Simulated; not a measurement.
# Sb4Nb2, LDA: a self-consistent calculation at fixed positions

Program: an electronic-structure code (development build), plane waves with its own PAW datasets. The cell is a known structure type with other elements put in, at an estimated volume. It was generated, and needn't be a real material.

## Input

Lengths are in Å, energies in eV and positions fractional. Keys for the starting density, mixing and convergence are left out.

```yaml
crystal:
  lattice:
    - [0.0, 3.67665374, 0.0]
    - [5.08565926, -1.83832687, 0.0]
    - [-0.91991954, 1.83832687, -7.37492988]
  atoms:
    - { symbol: Sb, position: [0.2069, 0.2541, 0.9743] }
    - { symbol: Sb, position: [0.9271, 0.7459, 0.0257] }
    - { symbol: Nb, position: [0.8444, 0.3844, 0.6956] }
    - { symbol: Nb, position: [0.1556, 0.6156, 0.3044] }
    - { symbol: Sb, position: [0.5828, 0.7968, 0.6072] }
    - { symbol: Sb, position: [0.3932, 0.2032, 0.3928] }
kpoints:
  mp_grid: { grid: [5, 4, 3], shift: [0.0, 0.5, 0.5] }
magnetization:
  spin_polarized: false
scf:
  occupations: { method: fermi_dirac }
  lower_state_search: "off"
hamiltonian:
  pseudopotentials: { kind: paw }
  xc: lda
basis:
  ecutwfc: 420
```

## Result

- Free energy: -34229.9576 eV per cell, -5704.9929 eV per atom (its zero depends on the PAW datasets)
- Energy extrapolated to zero smearing: -34229.9369 eV per cell
- Valence electrons: 86
- k-points at the start of the run: 30
- Spin: not polarised

Electrons near each atom are the smooth valence density's integral over a sphere (radii in Å: Sb 1.40, Nb 1.40). The spheres may overlap, only waves up to 11 Å⁻¹ are summed, and the values aren't ionic charges.

| Atom | Electrons |
|---|---|
| Sb 1 | 13.29 |
| Sb 2 | 13.29 |
| Nb 3 | 11.29 |
| Nb 4 | 11.29 |
| Sb 5 | 13.23 |
| Sb 6 | 13.23 |

Long-wave Fourier components of the smooth valence density, as its integral over the cell times exp(-iG·r), in electrons:

| h k l | d, Å | Re | Im |
|---|---|---|---|
| 0 0 1 | 7.375 | -2.18 | 0.00 |
| 0 1 0 | 5.047 | -8.71 | 0.00 |
| 0 1 -1 | 4.428 | -2.86 | 0.00 |
| 0 1 1 | 3.943 | 0.45 | 0.00 |
| 0 0 2 | 3.688 | 11.3 | 0.00 |
| 1 0 0 | 3.396 | 3.82 | -6.30 |
| 1 -1 1 | 3.396 | 3.82 | -6.30 |
| 1 0 1 | 3.332 | 4.34 | -5.50 |
| 1 -1 0 | 3.332 | 4.34 | -5.50 |
| 0 1 -2 | 3.170 | -8.22 | 0.00 |
| 1 0 -1 | 2.885 | 32.7 | -2.22 |
| 1 -1 2 | 2.885 | 32.7 | -2.22 |
| 0 1 2 | 2.816 | 23.7 | 0.00 |
| 1 0 2 | 2.772 | 19.9 | -5.33 |

This state isn't known to be the ground state.
